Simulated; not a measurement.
# F4S4Hg6Zn, r2SCAN: a self-consistent calculation at fixed positions

Program: an electronic-structure code (development build), plane waves with its own PAW datasets. The cell is a crystal's, with a point defect. It was generated, and needn't be a real material.

## Input

Lengths are in Å, energies in eV and positions fractional. Keys for the starting density, mixing and convergence are left out.

```yaml
crystal:
  lattice:
    - [-4.230506, 4.273133, 4.158129]
    - [4.295022, -4.244752, 4.194263]
    - [4.141897, 4.156144, -4.129747]
  atoms:
    - { symbol: F, position: [0.09024, 0.088946, 0.101033] }
    - { symbol: F, position: [0.491132, 0.015168, 0.415243] }
    - { symbol: F, position: [0.418312, 0.484705, 0.997577] }
    - { symbol: F, position: [0.024366, 0.426783, 0.514841] }
    - { symbol: S, position: [0.563804, 0.574576, 0.565036] }
    - { symbol: S, position: [0.511439, 0.017772, 0.932158] }
    - { symbol: S, position: [0.915801, 0.502838, 0.993263] }
    - { symbol: S, position: [0.008679, 0.92726, 0.505894] }
    - { symbol: Hg, position: [0.22887, 0.567069, 0.335071] }
    - { symbol: Hg, position: [0.732249, 0.917967, 0.165362] }
    - { symbol: Hg, position: [0.338359, 0.265975, 0.579314] }
    - { symbol: Hg, position: [0.160235, 0.733049, 0.936922] }
    - { symbol: Hg, position: [0.566167, 0.316748, 0.253418] }
    - { symbol: Hg, position: [0.915543, 0.159724, 0.742386] }
    - { symbol: Zn, position: [0.610506, 0.491722, 0.965539] }
kpoints:
  mp_grid: { grid: [3, 3, 3], shift: [0.0, 0.0, 0.5] }
magnetization:
  spin_polarized: false
scf:
  occupations: { method: fermi_dirac }
  lower_state_search: "off"
hamiltonian:
  pseudopotentials: { kind: paw }
  xc: r2scan
total_charge: 1
basis:
  ecutwfc: 500
```

## Result

- Free energy: -93160.3799 eV per cell, -6210.6920 eV per atom (its zero depends on the PAW datasets)
- Energy extrapolated to zero smearing: -93160.3326 eV per cell
- Valence electrons: 183
- k-points at the start of the run: 14
- Spin: not polarised

Electrons near each atom are the smooth valence density's integral over a sphere (radii in Å: F 0.96, S 1.32, Hg 1.40, Zn 1.40). The spheres may overlap, only waves up to 11 Å⁻¹ are summed, and the values aren't ionic charges.

| Atom | Electrons |
|---|---|
| F 1 | 6.62 |
| F 2 | 6.63 |
| F 3 | 6.98 |
| F 4 | 6.63 |
| S 5 | 5.36 |
| S 6 | 5.24 |
| S 7 | 5.55 |
| S 8 | 5.19 |
| Hg 9 | 18.44 |
| Hg 10 | 18.53 |
| Hg 11 | 18.64 |
| Hg 12 | 18.50 |
| Hg 13 | 18.54 |
| Hg 14 | 18.41 |
| Zn 15 | 13.58 |

Long-wave Fourier components of the smooth valence density, as its integral over the cell times exp(-iG·r), in electrons:

| h k l | d, Å | Re | Im |
|---|---|---|---|
| 1 -1 0 | 6.026 | 6.97 | 9.01 |
| 0 1 0 | 5.981 | -12.8 | -19.4 |
| 1 0 0 | 5.953 | -9.01 | -10.7 |
| 0 1 -1 | 5.912 | -8.76 | 21.9 |
| 0 0 1 | 5.900 | 9.36 | -15.0 |
| 1 0 -1 | 5.889 | -3.26 | -5.70 |
| 1 -1 -1 | 4.217 | -2.58 | -11.5 |
| 1 -1 1 | 4.214 | -4.06 | -3.42 |
| 1 1 -1 | 4.176 | -3.94 | -12.8 |
| 1 -2 0 | 3.476 | 12.7 | 38.3 |
| 1 -2 1 | 3.461 | -25.1 | -19.3 |
| 2 -1 0 | 3.459 | -23.8 | 40.2 |
| 2 -1 -1 | 3.448 | -20.9 | 30.4 |
| 0 2 -1 | 3.442 | -11.7 | 21.8 |

This state isn't known to be the ground state.
